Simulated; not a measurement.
# ZnAu8, a composed functional: a self-consistent calculation at fixed positions

Program: an electronic-structure code (development build), plane waves with its own PAW datasets. The system is an isolated atom, molecule or cluster in a periodic box.

## Input

Lengths are in Å, energies in eV and positions fractional. Keys for the starting density, mixing and convergence are left out.

```yaml
crystal:
  lattice:
    - [15.31058, 0.0, 0.0]
    - [0.0, 15.244223, 0.0]
    - [0.0, 0.0, 15.978199]
  atoms:
    - { symbol: Zn, position: [0.498821987, 0.499587466, 0.499727181] }
    - { symbol: Au, position: [0.647463027, 0.412296665, 0.552357859] }
    - { symbol: Au, position: [0.521575051, 0.354071534, 0.40644562] }
    - { symbol: Au, position: [0.641684604, 0.607058353, 0.482516905] }
    - { symbol: Au, position: [0.517025731, 0.545420894, 0.337806872] }
    - { symbol: Au, position: [0.481295324, 0.453436535, 0.662193128] }
    - { symbol: Au, position: [0.357605089, 0.391665638, 0.517297027] }
    - { symbol: Au, position: [0.476776377, 0.645928466, 0.59594794] }
    - { symbol: Au, position: [0.352536973, 0.586359616, 0.449029055] }
kpoints:
  mp_grid: { grid: [1, 1, 1], shift: [0.0, 0.0, 0.0] }
magnetization:
  spin_polarized: false
scf:
  occupations: { method: fermi_dirac }
  lower_state_search: "off"
hamiltonian:
  pseudopotentials: { kind: paw }
  xc: { exchange: { b88: 0.78, rpbe: 0.22 }, correlation: pbesol }
basis:
  ecutwfc: 420
```

## Result

- Free energy: -108925.7383 eV per cell, -12102.8598 eV per atom (its zero depends on the PAW datasets)
- Energy extrapolated to zero smearing: -108925.5476 eV per cell
- Valence electrons: 164
- k-points at the start of the run: 1
- Spin: not polarised

Electrons near each atom are the smooth valence density's integral over a sphere (radii in Å: Zn 1.40, Au 1.40). The spheres may overlap, only waves up to 11 Å⁻¹ are summed, and the values aren't ionic charges.

| Atom | Electrons |
|---|---|
| Zn 1 | 11.15 |
| Au 2 | 17.59 |
| Au 3 | 17.61 |
| Au 4 | 17.59 |
| Au 5 | 17.61 |
| Au 6 | 17.60 |
| Au 7 | 17.60 |
| Au 8 | 17.60 |
| Au 9 | 17.60 |

Long-wave Fourier components of the smooth valence density, as its integral over the cell times exp(-iG·r), in electrons:

| h k l | d, Å | Re | Im |
|---|---|---|---|
| 0 0 1 | 15.978 | -135 | 0.35 |
| 1 0 0 | 15.311 | -131 | -0.52 |
| 0 1 0 | 15.244 | -131 | -0.41 |
| 1 0 1 | 11.055 | 104 | 0.17 |
| 1 0 -1 | 11.055 | 104 | 0.66 |
| 0 1 1 | 11.030 | 107 | 0.27 |
| 0 1 -1 | 11.030 | 105 | 0.59 |
| 1 1 0 | 10.803 | 105 | 0.69 |
| 1 -1 0 | 10.803 | 105 | 0.13 |
| 1 1 1 | 8.949 | -79.0 | -0.39 |
| 1 1 -1 | 8.949 | -83.9 | -0.87 |
| 1 -1 1 | 8.949 | -84.1 | -0.05 |
| 1 -1 -1 | 8.949 | -80.9 | 0.04 |
| 0 0 2 | 7.989 | 71.0 | -0.36 |

This state isn't known to be the ground state.
